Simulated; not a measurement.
# H6RuMg2, a composed functional: a self-consistent calculation at fixed positions

Program: an electronic-structure code (development build), plane waves with its own PAW datasets. The cell is a known structure type with other elements put in, at an estimated volume. It was generated, and needn't be a real material.

## Input

Lengths are in Å, energies in eV and positions fractional. Keys for the starting density, mixing and convergence are left out.

```yaml
crystal:
  lattice:
    - [0.0, 3.231038, 3.231038]
    - [3.231038, 0.0, 3.231038]
    - [3.231038, 3.231038, 0.0]
  atoms:
    - { symbol: H, position: [0.758, 0.242, 0.242] }
    - { symbol: H, position: [0.242, 0.758, 0.242] }
    - { symbol: H, position: [0.242, 0.758, 0.758] }
    - { symbol: H, position: [0.758, 0.242, 0.758] }
    - { symbol: H, position: [0.242, 0.242, 0.758] }
    - { symbol: H, position: [0.758, 0.758, 0.242] }
    - { symbol: Ru, position: [0.0, 0.0, 0.0] }
    - { symbol: Mg, position: [0.25, 0.25, 0.25] }
    - { symbol: Mg, position: [0.75, 0.75, 0.75] }
kpoints:
  mp_grid: { grid: [5, 5, 5], shift: [0.0, 0.0, 0.0] }
magnetization:
  spin_polarized: false
scf:
  occupations: { method: fermi_dirac }
  lower_state_search: "off"
hamiltonian:
  pseudopotentials: { kind: paw }
  xc: { exchange: r2scan, correlation: pbe }
basis:
  ecutwfc: 500
```

## Result

- Free energy: -9842.3845 eV per cell, -1093.5983 eV per atom (its zero depends on the PAW datasets)
- Energy extrapolated to zero smearing: -9842.3845 eV per cell
- Valence electrons: 42
- k-points at the start of the run: 10
- Spin: not polarised

Electrons near each atom are the smooth valence density's integral over a sphere (radii in Å: H 0.66, Ru 1.40, Mg 1.40). The spheres may overlap, only waves up to 11 Å⁻¹ are summed, and the values aren't ionic charges.

| Atom | Electrons |
|---|---|
| H 1 | 0.78 |
| H 2 | 0.78 |
| H 3 | 0.78 |
| H 4 | 0.78 |
| H 5 | 0.78 |
| H 6 | 0.78 |
| Ru 7 | 16.53 |
| Mg 8 | 8.98 |
| Mg 9 | 8.98 |

Long-wave Fourier components of the smooth valence density, as its integral over the cell times exp(-iG·r), in electrons:

| h k l | d, Å | Re | Im |
|---|---|---|---|
| 0 0 1 | 3.731 | 11.8 | 0.00 |
| 0 1 0 | 3.731 | 11.8 | 0.00 |
| 1 0 0 | 3.731 | 11.8 | 0.00 |
| 1 1 1 | 3.731 | 11.8 | 0.00 |
| 0 1 1 | 3.231 | -2.75 | 0.00 |
| 1 0 1 | 3.231 | -2.75 | 0.00 |
| 1 1 0 | 3.231 | -2.75 | 0.00 |
| 0 1 -1 | 2.285 | 18.3 | 0.00 |
| 1 0 -1 | 2.285 | 18.3 | 0.00 |
| 1 1 2 | 2.285 | 18.3 | 0.00 |
| 1 2 1 | 2.285 | 18.3 | 0.00 |
| 1 -1 0 | 2.285 | 18.3 | 0.00 |
| 2 1 1 | 2.285 | 18.3 | 0.00 |
| 0 1 2 | 1.948 | 5.31 | 0.00 |

This state isn't known to be the ground state.
